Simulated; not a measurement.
# Ta2O7SrLi2, a composed functional: a self-consistent calculation at fixed positions

Program: an electronic-structure code (development build), plane waves with its own PAW datasets. The cell is disordered. It was generated, and needn't be a real material.

## Input

Lengths are in Å, energies in eV and positions fractional. Keys for the starting density, mixing and convergence are left out.

```yaml
crystal:
  lattice:
    - [5.851828, -0.442464, -0.102933]
    - [0.588228, 4.578896, 0.136763]
    - [-0.476715, -0.405246, 5.593273]
  atoms:
    - { symbol: Ta, position: [0.907858, 0.480088, 0.1912] }
    - { symbol: Ta, position: [0.793077, 0.849735, 0.63794] }
    - { symbol: O, position: [0.621551, 0.85315, 0.239294] }
    - { symbol: O, position: [0.10883, 0.868978, 0.93058] }
    - { symbol: O, position: [0.154477, 0.052296, 0.199277] }
    - { symbol: O, position: [0.906124, 0.382343, 0.776032] }
    - { symbol: O, position: [0.041246, 0.209254, 0.550786] }
    - { symbol: O, position: [0.597701, 0.094691, 0.944076] }
    - { symbol: Sr, position: [0.427538, 0.421898, 0.385989] }
    - { symbol: O, position: [0.136121, 0.541662, 0.683477] }
    - { symbol: Li, position: [0.328547, 0.949613, 0.672993] }
    - { symbol: Li, position: [0.507089, 0.535554, 0.898517] }
kpoints:
  mp_grid: { grid: [3, 4, 3], shift: [0.0, 0.5, 0.5] }
magnetization:
  spin_polarized: false
scf:
  occupations: { method: fermi_dirac }
  lower_state_search: "off"
hamiltonian:
  pseudopotentials: { kind: paw }
  xc: { exchange: b88, correlation: pbe }
basis:
  ecutwfc: 420
```

## Result

- Free energy: -27870.3181 eV per cell, -2322.5265 eV per atom (its zero depends on the PAW datasets)
- Energy extrapolated to zero smearing: -27870.2000 eV per cell
- Valence electrons: 84
- k-points at the start of the run: 18
- Spin: not polarised

Electrons near each atom are the smooth valence density's integral over a sphere (radii in Å: Ta 1.40, O 0.95, Sr 1.40, Li 1.40). The spheres may overlap, only waves up to 11 Å⁻¹ are summed, and the values aren't ionic charges.

| Atom | Electrons |
|---|---|
| Ta 1 | 10.76 |
| Ta 2 | 10.84 |
| O 3 | 5.49 |
| O 4 | 5.46 |
| O 5 | 5.45 |
| O 6 | 5.53 |
| O 7 | 5.54 |
| O 8 | 5.45 |
| Sr 9 | 8.20 |
| O 10 | 5.52 |
| Li 11 | 3.10 |
| Li 12 | 2.88 |

Long-wave Fourier components of the smooth valence density, as its integral over the cell times exp(-iG·r), in electrons:

| h k l | d, Å | Re | Im |
|---|---|---|---|
| 1 0 0 | 5.836 | 13.2 | 6.78 |
| 0 0 1 | 5.596 | -2.08 | 2.50 |
| 0 1 0 | 4.607 | -1.19 | 0.61 |
| 1 0 -1 | 4.243 | 0.22 | -5.03 |
| 1 0 1 | 3.862 | -2.08 | 7.71 |
| 1 1 0 | 3.701 | -9.84 | -2.51 |
| 0 1 -1 | 3.644 | 7.25 | -1.40 |
| 1 -1 0 | 3.536 | -0.05 | 2.76 |
| 0 1 1 | 3.476 | 1.35 | 3.62 |
| 1 1 -1 | 3.237 | 12.0 | -5.08 |
| 1 -1 -1 | 3.017 | -7.89 | -5.14 |
| 1 -1 1 | 2.963 | -15.3 | -15.6 |
| 1 1 1 | 2.956 | -4.32 | 0.42 |
| 2 0 0 | 2.918 | 6.20 | -5.43 |

This state isn't known to be the ground state.
